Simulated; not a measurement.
# K2CdSe2O6, PBE with spin-orbit coupling: a self-consistent calculation at fixed positions

Program: an electronic-structure code (development build), plane waves with its own PAW datasets. The cell is a known structure type with other elements put in, at an estimated volume. It was generated, and needn't be a real material.

## Input

Lengths are in Å, energies in eV and positions fractional. Keys for the starting density, mixing and convergence are left out.

```yaml
crystal:
  lattice:
    - [5.702489, 0.0, 0.0]
    - [-2.851245, 4.938506, 0.0]
    - [-2.851245, 1.646169, 6.787336]
  atoms:
    - { symbol: K, position: [0.80169, 0.19831, 0.40497] }
    - { symbol: K, position: [0.19831, 0.80169, 0.59503] }
    - { symbol: Cd, position: [0.0, 0.0, 0.0] }
    - { symbol: Se, position: [0.63057, 0.36943, 0.89161] }
    - { symbol: Se, position: [0.36943, 0.63057, 0.10839] }
    - { symbol: O, position: [0.74897, 0.25103, 0.78901] }
    - { symbol: O, position: [0.74897, 0.70893, 0.78901] }
    - { symbol: O, position: [0.29107, 0.25103, 0.78901] }
    - { symbol: O, position: [0.25103, 0.74897, 0.21099] }
    - { symbol: O, position: [0.70893, 0.74897, 0.21099] }
    - { symbol: O, position: [0.25103, 0.29107, 0.21099] }
kpoints:
  mp_grid: { grid: [4, 4, 3], shift: [0.5, 0.5, 0.5] }
magnetization:
  noncollinear: true
  spin_orbit: true
scf:
  occupations: { method: fermi_dirac }
hamiltonian:
  pseudopotentials: { kind: paw_fr }
  xc: pbe
basis:
  ecutwfc: 420
```

## Result

- Free energy: -25674.3784 eV per cell, -2334.0344 eV per atom (its zero depends on the PAW datasets)
- Energy extrapolated to zero smearing: -25674.3784 eV per cell
- Valence electrons: 106
- k-points at the start of the run: 16
- Spin: spinor wavefunctions, with every site's spin moment under 0.01 μB

Electrons near each atom are the smooth valence density's integral over a sphere (radii in Å: K 1.40, Cd 1.40, Se 1.40, O 0.95). The spheres may overlap, only waves up to 11 Å⁻¹ are summed, and the values aren't ionic charges.

| Atom | Electrons |
|---|---|
| K 1 | 7.80 |
| K 2 | 7.80 |
| Cd 3 | 18.72 |
| Se 4 | 17.31 |
| Se 5 | 17.31 |
| O 6 | 5.79 |
| O 7 | 5.79 |
| O 8 | 5.79 |
| O 9 | 5.79 |
| O 10 | 5.79 |
| O 11 | 5.79 |

Long-wave Fourier components of the smooth valence density, as its integral over the cell times exp(-iG·r), in electrons:

| h k l | d, Å | Re | Im |
|---|---|---|---|
| 0 0 1 | 6.787 | 36.3 | 0.00 |
| 0 1 0 | 4.799 | 0.14 | 0.00 |
| 1 0 0 | 4.799 | 0.14 | 0.00 |
| 1 -1 -1 | 4.799 | 0.11 | 0.00 |
| 0 1 1 | 4.443 | 14.0 | 0.00 |
| 1 0 -1 | 4.443 | 14.0 | 0.00 |
| 1 -1 0 | 4.443 | 14.0 | 0.00 |
| 0 1 -1 | 3.545 | -15.5 | 0.00 |
| 1 0 1 | 3.545 | -15.5 | 0.00 |
| 1 -1 -2 | 3.545 | -15.5 | 0.00 |
| 0 0 2 | 3.394 | -2.14 | 0.00 |
| 0 1 2 | 3.142 | 43.2 | 0.00 |
| 1 0 -2 | 3.142 | 43.2 | 0.00 |
| 1 -1 1 | 3.142 | 43.2 | 0.00 |

This state isn't known to be the ground state.
